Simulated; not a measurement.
# ZnAl2Se4, a composed functional: a self-consistent calculation at fixed positions

Program: an electronic-structure code (development build), plane waves with its own PAW datasets. The cell matches entry 1537366 of the Crystallography Open Database, at 1.040 times its volume per atom.

## Input

Lengths are in Å, energies in eV and positions fractional. Keys for the starting density, mixing and convergence are left out.

```yaml
crystal:
  lattice:
    - [0.0, 5.576269, 0.0]
    - [5.576269, 0.0, 0.0]
    - [2.788135, 2.788135, -5.522564]
  atoms:
    - { symbol: Zn, position: [0.0, 0.0, 0.0] }
    - { symbol: Al, position: [0.75, 0.25, 0.5] }
    - { symbol: Se, position: [0.38, 0.39, 0.74] }
    - { symbol: Se, position: [0.61, 0.12, 0.26] }
    - { symbol: Se, position: [0.88, 0.87, 0.74] }
    - { symbol: Se, position: [0.13, 0.62, 0.26] }
    - { symbol: Al, position: [0.5, 0.5, 0.0] }
kpoints:
  mp_grid: { grid: [4, 4, 3], shift: [0.0, 0.0, 0.0] }
magnetization:
  spin_polarized: false
scf:
  occupations: { method: tetrahedron }
  lower_state_search: "off"
hamiltonian:
  pseudopotentials: { kind: paw }
  xc: { exchange: r2scan, correlation: pbe }
basis:
  ecutwfc: 500
```

## Result

- Free energy: -26323.8541 eV per cell, -3760.5506 eV per atom (its zero depends on the PAW datasets)
- Valence electrons: 82
- k-points at the start of the run: 26
- Spin: not polarised

Electrons near each atom are the smooth valence density's integral over a sphere (radii in Å: Zn 1.40, Al 1.40, Se 1.40). The spheres may overlap, only waves up to 11 Å⁻¹ are summed, and the values aren't ionic charges.

| Atom | Electrons |
|---|---|
| Zn 1 | 11.24 |
| Al 2 | 2.16 |
| Se 3 | 15.19 |
| Se 4 | 15.19 |
| Se 5 | 15.19 |
| Se 6 | 15.19 |
| Al 7 | 2.19 |

Long-wave Fourier components of the smooth valence density, as its integral over the cell times exp(-iG·r), in electrons:

| h k l | d, Å | Re | Im |
|---|---|---|---|
| 0 0 1 | 5.523 | 6.95 | 0.00 |
| 0 1 0 | 4.978 | 7.55 | -0.20 |
| 0 1 1 | 4.978 | 7.55 | 0.20 |
| 1 0 0 | 4.978 | 7.55 | 0.20 |
| 1 0 1 | 4.978 | 7.55 | -0.20 |
| 1 1 1 | 3.943 | 9.36 | 0.00 |
| 1 -1 0 | 3.943 | 9.36 | 0.00 |
| 1 -1 -1 | 3.209 | 9.85 | -45.5 |
| 1 1 0 | 3.209 | 9.85 | 45.5 |
| 1 1 2 | 3.209 | 9.85 | -45.5 |
| 1 -1 1 | 3.209 | 9.85 | 45.5 |
| 0 1 2 | 3.072 | 9.16 | -1.20 |
| 0 1 -1 | 3.072 | 9.16 | 1.20 |
| 1 0 2 | 3.072 | 9.16 | 1.20 |

This state isn't known to be the ground state.
